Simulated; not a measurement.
# Tm2F2Cd2Se6, a composed functional: a self-consistent calculation at fixed positions

Program: an electronic-structure code (development build), plane waves with its own PAW datasets. The cell is a known structure type with other elements put in, then strained and with its atoms displaced. It was generated, and needn't be a real material.

## Input

Lengths are in Å, energies in eV and positions fractional. Keys for the starting density, mixing and convergence are left out.

```yaml
crystal:
  lattice:
    - [3.966105, 0.074638, -0.157187]
    - [1.844953, -7.212679, -0.168599]
    - [0.409823, -0.126829, -10.669175]
  atoms:
    - { symbol: Tm, position: [0.985558, 0.997546, 0.996154] }
    - { symbol: Tm, position: [0.02176, 0.996068, 0.497457] }
    - { symbol: F, position: [0.797486, 0.518643, 0.754993] }
    - { symbol: F, position: [0.275374, 0.465829, 0.250442] }
    - { symbol: Cd, position: [0.448984, 0.073915, 0.757162] }
    - { symbol: Cd, position: [0.519904, 0.910069, 0.246727] }
    - { symbol: Se, position: [0.387895, 0.24698, 0.950729] }
    - { symbol: Se, position: [0.577454, 0.75495, 0.454989] }
    - { symbol: Se, position: [0.636333, 0.752735, 0.057138] }
    - { symbol: Se, position: [0.398452, 0.247472, 0.541534] }
    - { symbol: Se, position: [0.077787, 0.860806, 0.746088] }
    - { symbol: Se, position: [0.942381, 0.110959, 0.239219] }
kpoints:
  mp_grid: { grid: [5, 3, 2], shift: [0.5, 0.0, 0.5] }
magnetization:
  spin_polarized: false
scf:
  occupations: { method: fermi_dirac }
  lower_state_search: standard
hamiltonian:
  pseudopotentials: { kind: paw }
  xc: { exchange: r2scan, correlation: pbesol }
basis:
  ecutwfc: 500
```

## Result

- Free energy: -76949.7909 eV per cell, -6412.4826 eV per atom (its zero depends on the PAW datasets)
- Energy extrapolated to zero smearing: -76949.4619 eV per cell
- Valence electrons: 196
- k-points at the start of the run: 15
- Spin: not polarised

Electrons near each atom are the smooth valence density's integral over a sphere (radii in Å: Tm 1.40, F 0.96, Cd 1.40, Se 1.40). The spheres may overlap, only waves up to 11 Å⁻¹ are summed, and the values aren't ionic charges.

| Atom | Electrons |
|---|---|
| Tm 1 | 20.97 |
| Tm 2 | 20.94 |
| F 3 | 6.53 |
| F 4 | 6.54 |
| Cd 5 | 19.00 |
| Cd 6 | 19.16 |
| Se 7 | 15.03 |
| Se 8 | 15.06 |
| Se 9 | 15.11 |
| Se 10 | 14.95 |
| Se 11 | 15.09 |
| Se 12 | 15.14 |

Long-wave Fourier components of the smooth valence density, as its integral over the cell times exp(-iG·r), in electrons:

| h k l | d, Å | Re | Im |
|---|---|---|---|
| 0 0 1 | 10.642 | 1.54 | -0.85 |
| 0 1 0 | 7.244 | 82.4 | 3.63 |
| 0 1 1 | 6.064 | 13.3 | -2.27 |
| 0 1 -1 | 5.916 | -10.9 | -0.45 |
| 0 0 2 | 5.321 | 9.69 | -0.25 |
| 0 1 2 | 4.344 | 7.38 | -2.74 |
| 0 1 -2 | 4.235 | 1.52 | -2.95 |
| 1 0 0 | 3.854 | -9.93 | -5.63 |
| 1 1 0 | 3.778 | -5.03 | -2.95 |
| 1 0 1 | 3.707 | 17.1 | 10.5 |
| 1 1 1 | 3.656 | -20.5 | 2.58 |
| 0 2 0 | 3.622 | 13.3 | 4.42 |
| 0 0 3 | 3.547 | -8.54 | -1.16 |
| 1 0 -1 | 3.546 | -10.4 | 3.64 |

This state isn't known to be the ground state.
